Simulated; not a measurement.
# W8Rh24, r2SCAN: a self-consistent calculation at fixed positions

Program: an electronic-structure code (development build), plane waves with its own PAW datasets. The cell is disordered. It was generated, and needn't be a real material.

## Input

Lengths are in Å, energies in eV and positions fractional. Keys for the starting density, mixing and convergence are left out.

```yaml
crystal:
  lattice:
    - [7.611136, -1.780898, -0.412994]
    - [1.605501, 8.936094, 0.770843]
    - [0.252792, 0.875467, 6.981775]
  atoms:
    - { symbol: W, position: [0.643835, 0.468353, 0.264832] }
    - { symbol: W, position: [0.232379, 0.397614, 0.600165] }
    - { symbol: W, position: [0.326092, 0.002264, 0.327579] }
    - { symbol: W, position: [0.329221, 0.566944, 0.155211] }
    - { symbol: W, position: [0.908672, 0.966557, 0.173649] }
    - { symbol: W, position: [0.567771, 0.661529, 0.888382] }
    - { symbol: W, position: [0.373121, 0.676115, 0.480441] }
    - { symbol: W, position: [0.557123, 0.311456, 0.635315] }
    - { symbol: Rh, position: [0.098517, 0.165958, 0.41943] }
    - { symbol: Rh, position: [0.135535, 0.767303, 0.224718] }
    - { symbol: Rh, position: [0.85243, 0.294576, 0.498741] }
    - { symbol: Rh, position: [0.296125, 0.808231, 0.82366] }
    - { symbol: Rh, position: [0.026906, 0.500772, 0.304134] }
    - { symbol: Rh, position: [0.405283, 0.277356, 0.979262] }
    - { symbol: Rh, position: [0.655549, 0.135636, 0.952404] }
    - { symbol: Rh, position: [0.138195, 0.339762, 0.103664] }
    - { symbol: Rh, position: [0.964767, 0.342185, 0.807917] }
    - { symbol: Rh, position: [0.695079, 0.407949, 0.924172] }
    - { symbol: Rh, position: [0.381378, 0.074733, 0.795419] }
    - { symbol: Rh, position: [0.780921, 0.53208, 0.578542] }
    - { symbol: Rh, position: [0.919171, 0.938812, 0.544284] }
    - { symbol: Rh, position: [0.489326, 0.825043, 0.124999] }
    - { symbol: Rh, position: [0.746207, 0.907158, 0.870841] }
    - { symbol: Rh, position: [0.850834, 0.238432, 0.177076] }
    - { symbol: Rh, position: [0.84107, 0.697253, 0.128068] }
    - { symbol: Rh, position: [0.379618, 0.287655, 0.32988] }
    - { symbol: Rh, position: [0.624764, 0.128176, 0.398155] }
    - { symbol: Rh, position: [0.705352, 0.780751, 0.392976] }
    - { symbol: Rh, position: [0.056259, 0.957331, 0.859588] }
    - { symbol: Rh, position: [0.534996, 0.890421, 0.607419] }
    - { symbol: Rh, position: [0.893225, 0.701584, 0.78584] }
    - { symbol: Rh, position: [0.154671, 0.560693, 0.837061] }
kpoints:
  mp_grid: { grid: [3, 2, 3], shift: [0.0, 0.5, 0.0] }
magnetization:
  spin_polarized: false
scf:
  occupations: { method: methfessel_paxton, width: 0.0201 }
  lower_state_search: "off"
hamiltonian:
  pseudopotentials: { kind: paw }
  xc: r2scan
basis:
  ecutwfc: 500
```

## Result

- Free energy: -237124.8574 eV per cell, -7410.1518 eV per atom (its zero depends on the PAW datasets)
- Energy extrapolated to zero smearing: -237124.8576 eV per cell
- Valence electrons: 520
- k-points at the start of the run: 9
- Spin: not polarised

Electrons near each atom are the smooth valence density's integral over a sphere (radii in Å: W 1.40, Rh 1.40). The spheres may overlap, only waves up to 11 Å⁻¹ are summed, and the values aren't ionic charges.

| Atom | Electrons |
|---|---|
| W 1 | 12.61 |
| W 2 | 12.48 |
| W 3 | 12.27 |
| W 4 | 12.81 |
| W 5 | 12.59 |
| W 6 | 12.70 |
| W 7 | 12.41 |
| W 8 | 12.77 |
| Rh 9 | 16.71 |
| Rh 10 | 16.62 |
| Rh 11 | 16.96 |
| Rh 12 | 16.71 |
| Rh 13 | 16.67 |
| Rh 14 | 16.61 |
| Rh 15 | 16.78 |
| Rh 16 | 17.00 |
| Rh 17 | 16.69 |
| Rh 18 | 16.92 |
| Rh 19 | 16.47 |
| Rh 20 | 16.74 |
| Rh 21 | 16.56 |
| Rh 22 | 16.56 |
| Rh 23 | 16.94 |
| Rh 24 | 16.96 |
| Rh 25 | 16.90 |
| Rh 26 | 17.04 |
| Rh 27 | 16.67 |
| Rh 28 | 16.73 |
| Rh 29 | 16.50 |
| Rh 30 | 16.88 |
| Rh 31 | 16.69 |
| Rh 32 | 16.67 |

Long-wave Fourier components of the smooth valence density, as the integral over the cell of the density times exp(-iG·r), in electrons:

| h k l | d, Å | Re | Im |
|---|---|---|---|
| 0 1 0 | 8.894 | -5.88 | -5.29 |
| 1 0 0 | 7.811 | 3.07 | 30.2 |
| 0 0 1 | 6.877 | 14.0 | -6.86 |
| 0 1 1 | 6.095 | -19.8 | 24.1 |
| 1 -1 0 | 6.013 | -15.7 | 5.95 |
| 1 1 0 | 5.735 | -23.0 | 7.24 |
| 1 0 -1 | 5.252 | 6.52 | -0.49 |
| 1 0 1 | 5.075 | -9.26 | -15.2 |
| 1 -1 -1 | 4.960 | -21.9 | 5.74 |
| 0 1 -1 | 4.959 | 8.12 | 4.93 |
| 1 1 1 | 4.664 | 10.2 | 14.9 |
| 0 2 0 | 4.447 | -36.6 | 42.5 |
| 1 -1 1 | 4.190 | 12.7 | -16.3 |
| 1 1 -1 | 4.184 | 5.70 | 27.6 |

This state isn't known to be the ground state.
